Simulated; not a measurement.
# Cr2F12Mg2, PBE +U: a self-consistent calculation at fixed positions

Program: an electronic-structure code (development build), plane waves with its own PAW datasets. The cell matches entry 1525281 of the Crystallography Open Database, at 1.046 times its volume per atom.

## Input

Lengths are in Å, energies in eV and positions fractional. Keys for the starting density, mixing and convergence are left out.

```yaml
crystal:
  lattice:
    - [5.16804601, 2.98378268, 8.89460207]
    - [-2.58402301, 1.49189134, 4.44730104]
    - [0.0, -2.98377253, 4.44730104]
  atoms:
    - { symbol: Cr, position: [0.0, 0.0, 0.0] }
    - { symbol: Cr, position: [0.5, 0.0, 0.0] }
    - { symbol: F, position: [0.1225, 0.655, 0.86] }
    - { symbol: F, position: [0.6225, 0.655, 0.86] }
    - { symbol: F, position: [0.43, 0.245, 0.655] }
    - { symbol: F, position: [0.93, 0.245, 0.655] }
    - { symbol: F, position: [0.3275, 0.86, 0.245] }
    - { symbol: F, position: [0.8275, 0.86, 0.245] }
    - { symbol: F, position: [0.3775, 0.345, 0.14] }
    - { symbol: F, position: [0.8775, 0.345, 0.14] }
    - { symbol: F, position: [0.07, 0.755, 0.345] }
    - { symbol: F, position: [0.57, 0.755, 0.345] }
    - { symbol: F, position: [0.1725, 0.14, 0.755] }
    - { symbol: F, position: [0.6725, 0.14, 0.755] }
    - { symbol: Mg, position: [0.25, 0.5, 0.5] }
    - { symbol: Mg, position: [0.75, 0.5, 0.5] }
kpoints:
  mp_grid: { grid: [2, 4, 4], shift: [0.5, 0.0, 0.0] }
magnetization:
  spin_polarized: true
scf:
  occupations: { method: fermi_dirac, width: 0.0672 }
hamiltonian:
  pseudopotentials: { kind: paw }
  xc: pbe
  hubbard:
    projectors: all-electron-ortho-atomic
    sites: [{ species: Cr, l: d, u_eff: 3.92 }]
basis:
  ecutwfc: 420
```

## Result

- Free energy: -20309.9286 eV per cell, -1269.3705 eV per atom (its zero depends on the PAW datasets)
- Energy extrapolated to zero smearing: -20309.9285 eV per cell
- Valence electrons: 132
- k-points at the start of the run: 16
- Spin: collinear
- Total spin moment of the cell: about 4.0 μB

Electrons near each atom are the smooth valence density's integral over a sphere (radii in Å: Cr 1.40, F 0.96, Mg 1.40). The spheres may overlap, only waves up to 11 Å⁻¹ are summed, and the values aren't ionic charges. The spin moments are the program's own, from other spheres that don't overlap.

| Atom | Electrons | Spin moment, μB |
|---|---|---|
| Cr 1 | 14.40 | 1.74 |
| Cr 2 | 14.40 | 1.74 |
| F 3 | 6.72 | -0.02 |
| F 4 | 6.72 | -0.02 |
| F 5 | 6.72 | -0.02 |
| F 6 | 6.72 | -0.02 |
| F 7 | 6.72 | -0.02 |
| F 8 | 6.72 | -0.02 |
| F 9 | 6.72 | -0.02 |
| F 10 | 6.72 | -0.02 |
| F 11 | 6.72 | -0.02 |
| F 12 | 6.72 | -0.02 |
| F 13 | 6.72 | -0.02 |
| F 14 | 6.72 | -0.02 |
| Mg 15 | 9.79 | 0.00 |
| Mg 16 | 9.79 | 0.00 |

Long-wave Fourier components of the smooth valence density, as its integral over the cell times exp(-iG·r), in electrons:

| h k l | d, Å | Re | Im |
|---|---|---|---|
| 2 1 1 | 4.447 | 10.6 | 0.00 |
| 0 0 1 | 4.243 | 8.22 | 0.00 |
| 0 1 0 | 4.243 | 8.22 | 0.00 |
| 2 0 0 | 4.243 | 8.22 | 0.00 |
| 2 1 0 | 3.717 | 49.9 | 0.00 |
| 0 1 1 | 3.717 | 49.9 | 0.00 |
| 2 0 1 | 3.717 | 49.9 | 0.00 |
| 2 2 1 | 2.675 | 18.1 | 0.00 |
| 4 1 1 | 2.675 | 18.1 | 0.00 |
| 2 1 2 | 2.675 | 18.1 | 0.00 |
| 0 1 -1 | 2.584 | 3.26 | 0.00 |
| 2 0 -1 | 2.584 | 3.26 | 0.00 |
| 2 -1 0 | 2.584 | 3.26 | 0.00 |
| 4 2 1 | 2.292 | 1.87 | 0.00 |

This state isn't known to be the ground state.
